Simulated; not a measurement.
# BCu2, ωPBEh: a self-consistent calculation at fixed positions

Program: an electronic-structure code (development build), plane waves with its own PAW datasets. The cell is a known structure type with other elements put in, then strained and with its atoms displaced. It was generated, and needn't be a real material.

## Input

Lengths are in Å, energies in eV and positions fractional. Keys for the starting density, mixing and convergence are left out.

```yaml
crystal:
  lattice:
    - [1.845792, 3.20702, 0.002658]
    - [-1.869442, 3.220674, -0.015502]
    - [0.014372, -0.005869, 2.934127]
  atoms:
    - { symbol: B, position: [0.016251, 0.987229, 0.971486] }
    - { symbol: Cu, position: [0.357463, 0.321881, 0.53951] }
    - { symbol: Cu, position: [0.675973, 0.638184, 0.395358] }
kpoints:
  mp_grid: { grid: [4, 4, 4], shift: [0, 0, 0] }
magnetization:
  spin_polarized: false
scf:
  occupations: { method: fermi_dirac }
hamiltonian:
  pseudopotentials: { kind: paw }
  xc: wpbeh
basis:
  ecutwfc: 420
```

## Result

The hybrid ran on the mesh above. Its free energy and density were then corrected to a 6×6×6 mesh, by adding the change that a PBE run showed between the two meshes.

- Free energy: -13401.4367 eV per cell, -4467.1456 eV per atom (its zero depends on the PAW datasets)
- Valence electrons: 41
- k-points at the start of the run: 36
- Spin: not polarised

Electrons near each atom are the smooth valence density's integral over a sphere (radii in Å: B 1.15, Cu 1.40). The spheres may overlap, only waves up to 11 Å⁻¹ are summed, and the values aren't ionic charges.

| Atom | Electrons |
|---|---|
| B 1 | 2.26 |
| Cu 2 | 18.92 |
| Cu 3 | 18.92 |

Long-wave Fourier components of the smooth valence density, as its integral over the cell times exp(-iG·r), in electrons:

| h k l | d, Å | Re | Im |
|---|---|---|---|
| 0 1 0 | 3.227 | -14.9 | -1.95 |
| 1 1 0 | 3.214 | -11.0 | -0.28 |
| 1 0 0 | 3.206 | -14.8 | 1.56 |
| 0 0 1 | 2.934 | -24.2 | -5.07 |
| 0 1 -1 | 2.182 | 3.55 | -0.29 |
| 1 0 1 | 2.171 | 21.1 | 2.10 |
| 1 1 -1 | 2.171 | 18.8 | -3.51 |
| 1 1 1 | 2.163 | -0.20 | -0.08 |
| 0 1 1 | 2.160 | 20.1 | 6.85 |
| 1 0 -1 | 2.158 | 3.18 | -1.00 |
| 1 2 0 | 1.862 | 21.2 | 3.10 |
| 1 -1 0 | 1.857 | 21.1 | -4.94 |
| 2 1 0 | 1.850 | 21.3 | -1.81 |
| 0 2 0 | 1.613 | -7.29 | -1.88 |

This state isn't known to be the ground state.
